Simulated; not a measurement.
# Cl4Zn4Mn2, HSE06: a self-consistent calculation at fixed positions

Program: an electronic-structure code (development build), plane waves with its own PAW datasets. The cell is a known structure type with other elements put in, at an estimated volume. It was generated, and needn't be a real material.

## Input

Lengths are in Å, energies in eV and positions fractional. Keys for the starting density, mixing and convergence are left out.

```yaml
crystal:
  lattice:
    - [0.0, 0.0, 5.78761]
    - [6.342711, 0.0, 0.0]
    - [3.171355, 6.027106, -2.893805]
  atoms:
    - { symbol: Cl, position: [0.8948, 0.2984, 0.7896] }
    - { symbol: Cl, position: [0.1052, 0.7016, 0.2104] }
    - { symbol: Cl, position: [0.6052, 0.088, 0.2104] }
    - { symbol: Cl, position: [0.3948, 0.912, 0.7896] }
    - { symbol: Zn, position: [0.1451, 0.1845, 0.2902] }
    - { symbol: Zn, position: [0.8549, 0.8155, 0.7098] }
    - { symbol: Zn, position: [0.3549, 0.4747, 0.7098] }
    - { symbol: Zn, position: [0.6451, 0.5253, 0.2902] }
    - { symbol: Mn, position: [0.25, 0.0, 0.0] }
    - { symbol: Mn, position: [0.75, 0.0, 0.0] }
kpoints:
  mp_grid: { grid: [2, 2, 2], shift: [0, 0, 0] }
magnetization:
  spin_polarized: false
scf:
  occupations: { method: fermi_dirac }
hamiltonian:
  pseudopotentials: { kind: paw }
  xc: hse06
total_charge: 2
basis:
  ecutwfc: 420
```

## Result

The hybrid ran on the mesh above. Its free energy and density were then corrected to a 4×3×3 mesh, by adding the change that a PBE run showed between the two meshes.

- Free energy: -25399.3276 eV per cell, -2539.9328 eV per atom (its zero depends on the PAW datasets)
- Valence electrons: 104
- k-points at the start of the run: 5
- Spin: not polarised

Electrons near each atom are the smooth valence density's integral over a sphere (radii in Å: Cl 1.28, Zn 1.40, Mn 1.40). The spheres may overlap, only waves up to 11 Å⁻¹ are summed, and the values aren't ionic charges.

| Atom | Electrons |
|---|---|
| Cl 1 | 6.25 |
| Cl 2 | 6.25 |
| Cl 3 | 6.25 |
| Cl 4 | 6.25 |
| Zn 5 | 10.68 |
| Zn 6 | 10.68 |
| Zn 7 | 10.68 |
| Zn 8 | 10.68 |
| Mn 9 | 14.45 |
| Mn 10 | 14.45 |

Long-wave Fourier components of the smooth valence density, as its integral over the cell times exp(-iG·r), in electrons:

| h k l | d, Å | Re | Im |
|---|---|---|---|
| 0 0 1 | 6.027 | 21.9 | 0.00 |
| 0 1 1 | 5.613 | 20.3 | 0.00 |
| 0 1 0 | 5.613 | 20.3 | 0.00 |
| 1 1 1 | 3.487 | -15.7 | 0.00 |
| 1 -1 0 | 3.487 | 15.7 | 0.00 |
| 1 -1 -2 | 3.487 | -15.7 | 0.00 |
| 1 1 -1 | 3.487 | 15.7 | 0.00 |
| 0 1 2 | 3.394 | 35.3 | 0.00 |
| 0 1 -1 | 3.394 | 35.3 | 0.00 |
| 0 2 1 | 3.171 | -8.74 | 0.00 |
| 0 0 2 | 3.014 | -21.1 | 0.00 |
| 2 0 -1 | 2.894 | 26.2 | 0.00 |
| 0 2 2 | 2.807 | 21.7 | 0.00 |
| 0 2 0 | 2.807 | 21.7 | 0.00 |

This state isn't known to be the ground state.
